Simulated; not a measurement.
# Ag4Se4K4, r2SCAN: a self-consistent calculation at fixed positions

Program: an electronic-structure code (development build), plane waves with its own PAW datasets. The cell is a slab in vacuum. It was generated, and needn't be a real material.

## Input

Lengths are in Å, energies in eV and positions fractional. Keys for the starting density, mixing and convergence are left out.

```yaml
crystal:
  lattice:
    - [7.569927, 0.0, 0.0]
    - [-0.108281, -4.554625, 0.0]
    - [0.0, 0.0, 23.75551224]
  atoms:
    - { symbol: Ag, position: [0.010403, 0.996842, 0.46125649] }
    - { symbol: Ag, position: [0.989593, 0.913696, 0.63982462] }
    - { symbol: Ag, position: [0.042172, 0.434971, 0.36084654] }
    - { symbol: Ag, position: [0.00979, 0.450588, 0.56098702] }
    - { symbol: Se, position: [0.182836, 0.356629, 0.45469076] }
    - { symbol: Se, position: [0.293925, 0.4511, 0.63401121] }
    - { symbol: Se, position: [0.792038, 0.030989, 0.35781169] }
    - { symbol: Se, position: [0.828038, 0.0003, 0.53782509] }
    - { symbol: K, position: [0.691768, 0.493461, 0.43813139] }
    - { symbol: K, position: [0.682806, 0.378396, 0.64218831] }
    - { symbol: K, position: [0.308867, 0.939767, 0.36181982] }
    - { symbol: K, position: [0.391578, 0.974111, 0.56062476] }
kpoints:
  mp_grid: { grid: [3, 4, 1], shift: [0.5, 0.5, 0.0] }
magnetization:
  spin_polarized: false
scf:
  occupations: { method: fermi_dirac }
  lower_state_search: "off"
hamiltonian:
  pseudopotentials: { kind: paw }
  xc: r2scan
efield:
  axis: 3
  dipole_correction: true
basis:
  ecutwfc: 500
```

## Result

- Free energy: -58501.0352 eV per cell, -4875.0863 eV per atom (its zero depends on the PAW datasets)
- Energy extrapolated to zero smearing: -58501.0127 eV per cell
- Valence electrons: 176
- k-points at the start of the run: 6
- Spin: not polarised

Electrons near each atom are the smooth valence density's integral over a sphere (radii in Å: Ag 1.40, Se 1.40, K 1.40). The spheres may overlap, only waves up to 11 Å⁻¹ are summed, and the values aren't ionic charges.

| Atom | Electrons |
|---|---|
| Ag 1 | 18.63 |
| Ag 2 | 17.89 |
| Ag 3 | 18.07 |
| Ag 4 | 18.07 |
| Se 5 | 15.58 |
| Se 6 | 14.99 |
| Se 7 | 14.98 |
| Se 8 | 15.27 |
| K 9 | 7.88 |
| K 10 | 7.86 |
| K 11 | 7.86 |
| K 12 | 7.88 |

Long-wave Fourier components of the smooth valence density, as the integral over the cell of the density times exp(-iG·r), in electrons:

| h k l | d, Å | Re | Im |
|---|---|---|---|
| 0 0 1 | 23.756 | -139 | 1.36 |
| 0 0 2 | 11.878 | 53.8 | -2.96 |
| 0 0 3 | 7.918 | 22.7 | 4.09 |
| 1 0 0 | 7.568 | 68.0 | -3.94 |
| 1 0 1 | 7.211 | -50.9 | -1.72 |
| 1 0 -1 | 7.211 | -60.4 | 8.21 |
| 1 0 2 | 6.382 | 22.8 | 4.84 |
| 1 0 -2 | 6.382 | 31.3 | -7.09 |
| 0 0 4 | 5.939 | -47.8 | -3.42 |
| 1 0 3 | 5.471 | -3.60 | -4.53 |
| 1 0 -3 | 5.471 | 1.84 | 0.36 |
| 0 0 5 | 4.751 | 22.1 | 0.21 |
| 1 0 4 | 4.672 | 3.92 | 2.79 |
| 1 0 -4 | 4.672 | -21.3 | 7.47 |

This state isn't known to be the ground state.
